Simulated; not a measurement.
# Mo2Rh6, a composed functional: a self-consistent calculation at fixed positions

Program: an electronic-structure code (development build), plane waves with its own PAW datasets. The cell is a slab in vacuum. It was generated, and needn't be a real material.

## Input

Lengths are in Å, energies in eV and positions fractional. Keys for the starting density, mixing and convergence are left out.

```yaml
crystal:
  lattice:
    - [6.818908, 0.0, 0.0]
    - [-2.035522, 5.03769, 0.0]
    - [0.0, 0.0, 19.16588892]
  atoms:
    - { symbol: Mo, position: [0.802556, 0.416483, 0.46148971] }
    - { symbol: Mo, position: [0.419554, 0.694776, 0.4530789] }
    - { symbol: Rh, position: [0.596067, 0.033243, 0.55650374] }
    - { symbol: Rh, position: [0.387302, 0.18797, 0.44349626] }
    - { symbol: Rh, position: [0.567661, 0.558654, 0.54386074] }
    - { symbol: Rh, position: [0.122045, 0.219384, 0.49890783] }
    - { symbol: Rh, position: [0.832851, 0.947043, 0.4487874] }
    - { symbol: Rh, position: [0.114581, 0.76856, 0.52429816] }
kpoints:
  mp_grid: { grid: [3, 4, 1], shift: [0.0, 0.0, 0.0] }
magnetization:
  spin_polarized: false
scf:
  occupations: { method: fermi_dirac }
  lower_state_search: "off"
hamiltonian:
  pseudopotentials: { kind: paw }
  xc: { exchange: pbe, correlation: pbe }
efield:
  axis: 3
  dipole_correction: true
basis:
  ecutwfc: 420
```

## Result

- Free energy: -48317.2649 eV per cell, -6039.6581 eV per atom (its zero depends on the PAW datasets)
- Energy extrapolated to zero smearing: -48317.0199 eV per cell
- Valence electrons: 130
- k-points at the start of the run: 7
- Spin: not polarised

Electrons near each atom are the smooth valence density's integral over a sphere (radii in Å: Mo 1.40, Rh 1.40). The spheres may overlap, only waves up to 11 Å⁻¹ are summed, and the values aren't ionic charges.

| Atom | Electrons |
|---|---|
| Mo 1 | 12.48 |
| Mo 2 | 12.71 |
| Rh 3 | 16.07 |
| Rh 4 | 16.52 |
| Rh 5 | 16.38 |
| Rh 6 | 16.78 |
| Rh 7 | 16.45 |
| Rh 8 | 16.14 |

Long-wave Fourier components of the smooth valence density, as its integral over the cell times exp(-iG·r), in electrons:

| h k l | d, Å | Re | Im |
|---|---|---|---|
| 0 0 1 | 19.166 | -123 | -5.59 |
| 0 0 2 | 9.583 | 105 | 9.90 |
| 0 0 3 | 6.389 | -79.3 | -12.1 |
| 1 0 0 | 6.322 | -14.5 | 3.21 |
| 1 0 1 | 6.004 | 11.1 | -4.98 |
| 1 0 -1 | 6.004 | 13.9 | 0.27 |
| 1 0 2 | 5.277 | -4.74 | 4.84 |
| 1 0 -2 | 5.277 | -9.41 | -4.82 |
| 0 1 0 | 5.038 | 10.7 | -1.39 |
| 1 -1 0 | 4.945 | 9.81 | 0.61 |
| 0 1 1 | 4.872 | -13.6 | -0.11 |
| 0 1 -1 | 4.872 | -5.58 | 2.60 |
| 0 0 4 | 4.792 | 50.6 | 12.1 |
| 1 -1 1 | 4.788 | -9.75 | -4.95 |

This state isn't known to be the ground state.
